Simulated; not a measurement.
# SiMg2, r2SCAN: a self-consistent calculation at fixed positions

Program: an electronic-structure code (development build), plane waves with its own PAW datasets. The cell is strained, with displaced atoms. It was generated, and needn't be a real material.

## Input

Lengths are in Å, energies in eV and positions fractional. Keys for the starting density, mixing and convergence are left out.

```yaml
crystal:
  lattice:
    - [-0.120457, 3.134067, 3.128562]
    - [3.204978, -0.167619, 3.175724]
    - [3.201228, 3.177478, -0.163869]
  atoms:
    - { symbol: Si, position: [0.003261, 0.978819, 0.015139] }
    - { symbol: Mg, position: [0.287917, 0.245411, 0.229513] }
    - { symbol: Mg, position: [0.734187, 0.757982, 0.738523] }
kpoints:
  mp_grid: { grid: [5, 5, 5], shift: [0.0, 0.0, 0.0] }
magnetization:
  spin_polarized: false
scf:
  occupations: { method: gaussian, width: 0.0273 }
  lower_state_search: "off"
hamiltonian:
  pseudopotentials: { kind: paw }
  xc: r2scan
basis:
  ecutwfc: 500
```

## Result

- Free energy: -4492.2557 eV per cell, -1497.4186 eV per atom (its zero depends on the PAW datasets)
- Energy extrapolated to zero smearing: -4492.2557 eV per cell
- Valence electrons: 24
- k-points at the start of the run: 63
- Spin: not polarised

Electrons near each atom are the smooth valence density's integral over a sphere (radii in Å: Si 1.40, Mg 1.40). The spheres may overlap, only waves up to 11 Å⁻¹ are summed, and the values aren't ionic charges.

| Atom | Electrons |
|---|---|
| Si 1 | 3.31 |
| Mg 2 | 8.87 |
| Mg 3 | 8.86 |

Long-wave Fourier components of the smooth valence density, as the integral over the cell of the density times exp(-iG·r), in electrons:

| h k l | d, Å | Re | Im |
|---|---|---|---|
| 0 1 0 | 3.830 | 2.60 | 0.27 |
| 0 0 1 | 3.824 | 2.43 | -0.16 |
| 1 0 0 | 3.755 | -0.68 | 0.15 |
| 1 1 1 | 3.573 | 3.22 | 0.06 |
| 0 1 1 | 3.260 | -13.1 | -1.26 |
| 1 0 1 | 3.232 | -13.1 | -0.62 |
| 1 1 0 | 3.227 | -13.0 | 1.33 |
| 0 1 -1 | 2.363 | 12.9 | -1.34 |
| 1 -1 0 | 2.343 | 12.5 | -0.75 |
| 1 0 -1 | 2.338 | 12.4 | -2.07 |
| 1 2 1 | 2.251 | 12.5 | 0.14 |
| 1 1 2 | 2.251 | 12.4 | 1.47 |
| 2 1 1 | 2.212 | 11.8 | -0.58 |
| 1 -1 1 | 2.002 | -2.16 | -0.08 |

This state isn't known to be the ground state.
